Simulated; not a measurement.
# Ba7O8, PBE +U: a self-consistent calculation at fixed positions

Program: an electronic-structure code (development build), plane waves with its own PAW datasets. The cell is a crystal's, with a point defect. It was generated, and needn't be a real material.

## Input

Lengths are in Å, energies in eV and positions fractional. Keys for the starting density, mixing and convergence are left out.

```yaml
crystal:
  lattice:
    - [0.0, 5.52576545, 5.52576545]
    - [5.52576545, 0.0, 5.52576545]
    - [5.52576545, 5.52576545, 0.0]
  atoms:
    - { symbol: Ba, position: [0.999694599, 0.000305401, 0.51762647] }
    - { symbol: Ba, position: [0.008665736, 0.508665736, 0.991334264] }
    - { symbol: Ba, position: [0.991334264, 0.491334264, 0.508665736] }
    - { symbol: Ba, position: [0.508665736, 0.008665736, 0.991334264] }
    - { symbol: Ba, position: [0.491334264, 0.991334264, 0.508665736] }
    - { symbol: Ba, position: [0.500305401, 0.499694599, 0.98237353] }
    - { symbol: Ba, position: [0.500305401, 0.499694599, 0.51762647] }
    - { symbol: O, position: [0.25, 0.25, 0.25] }
    - { symbol: O, position: [0.25, 0.25, 0.75] }
    - { symbol: O, position: [0.25, 0.75, 0.25], spin: 1.0 }
    - { symbol: O, position: [0.25, 0.75, 0.75] }
    - { symbol: O, position: [0.75, 0.25, 0.25], spin: 1.0 }
    - { symbol: O, position: [0.75, 0.25, 0.75] }
    - { symbol: O, position: [0.75, 0.75, 0.25] }
    - { symbol: O, position: [0.75, 0.75, 0.75] }
kpoints:
  mp_grid: { grid: [3, 3, 3], shift: [0.0, 0.0, 0.0] }
magnetization:
  spin_polarized: true
scf:
  occupations: { method: fermi_dirac, width: 0.0233 }
hamiltonian:
  pseudopotentials: { kind: paw }
  xc: pbe
  hubbard:
    projectors: all-electron-ortho-atomic
    sites: [{ species: O, l: p, u_eff: 5.94 }]
basis:
  ecutwfc: 420
```

## Result

- Free energy: -46188.6497 eV per cell, -3079.2433 eV per atom (its zero depends on the PAW datasets)
- Energy extrapolated to zero smearing: -46188.6497 eV per cell
- Valence electrons: 118
- k-points at the start of the run: 10
- Spin: collinear
- Total spin moment of the cell: about 2.0 μB

Electrons near each atom are the smooth valence density's integral over a sphere (radii in Å: Ba 1.40, O 0.95). The spheres may overlap, only waves up to 11 Å⁻¹ are summed, and the values aren't ionic charges. The spin moments are the program's own, from other spheres that don't overlap.

| Atom | Electrons | Spin moment, μB |
|---|---|---|
| Ba 1 | 7.39 | 0.00 |
| Ba 2 | 7.40 | 0.00 |
| Ba 3 | 7.40 | 0.00 |
| Ba 4 | 7.40 | 0.00 |
| Ba 5 | 7.40 | 0.00 |
| Ba 6 | 7.39 | 0.00 |
| Ba 7 | 7.41 | 0.03 |
| O 8 | 5.67 | 0.00 |
| O 9 | 5.63 | 0.01 |
| O 10 | 5.42 | 0.92 |
| O 11 | 5.67 | 0.01 |
| O 12 | 5.42 | 0.92 |
| O 13 | 5.68 | 0.01 |
| O 14 | 5.63 | 0.01 |
| O 15 | 5.67 | 0.00 |

Long-wave Fourier components of the smooth valence density, as its integral over the cell times exp(-iG·r), in electrons:

| h k l | d, Å | Re | Im |
|---|---|---|---|
| 0 1 0 | 6.381 | -7.37 | -0.04 |
| 1 0 0 | 6.381 | -7.37 | 0.04 |
| 1 1 1 | 6.381 | -7.32 | 4.65 |
| 0 0 1 | 6.381 | -7.32 | 4.65 |
| 0 1 1 | 5.526 | -6.71 | -0.74 |
| 1 0 1 | 5.526 | -6.72 | -0.77 |
| 1 1 0 | 5.526 | -7.49 | 0.00 |
| 1 2 1 | 3.907 | -5.11 | -0.54 |
| 2 1 1 | 3.907 | -5.12 | -0.56 |
| 1 1 2 | 3.907 | -4.86 | -1.08 |
| 1 -1 0 | 3.907 | -4.49 | -0.02 |
| 0 1 -1 | 3.907 | -5.12 | 0.56 |
| 1 0 -1 | 3.907 | -5.11 | 0.54 |
| 1 2 2 | 3.332 | -3.98 | -0.73 |

This state isn't known to be the ground state.
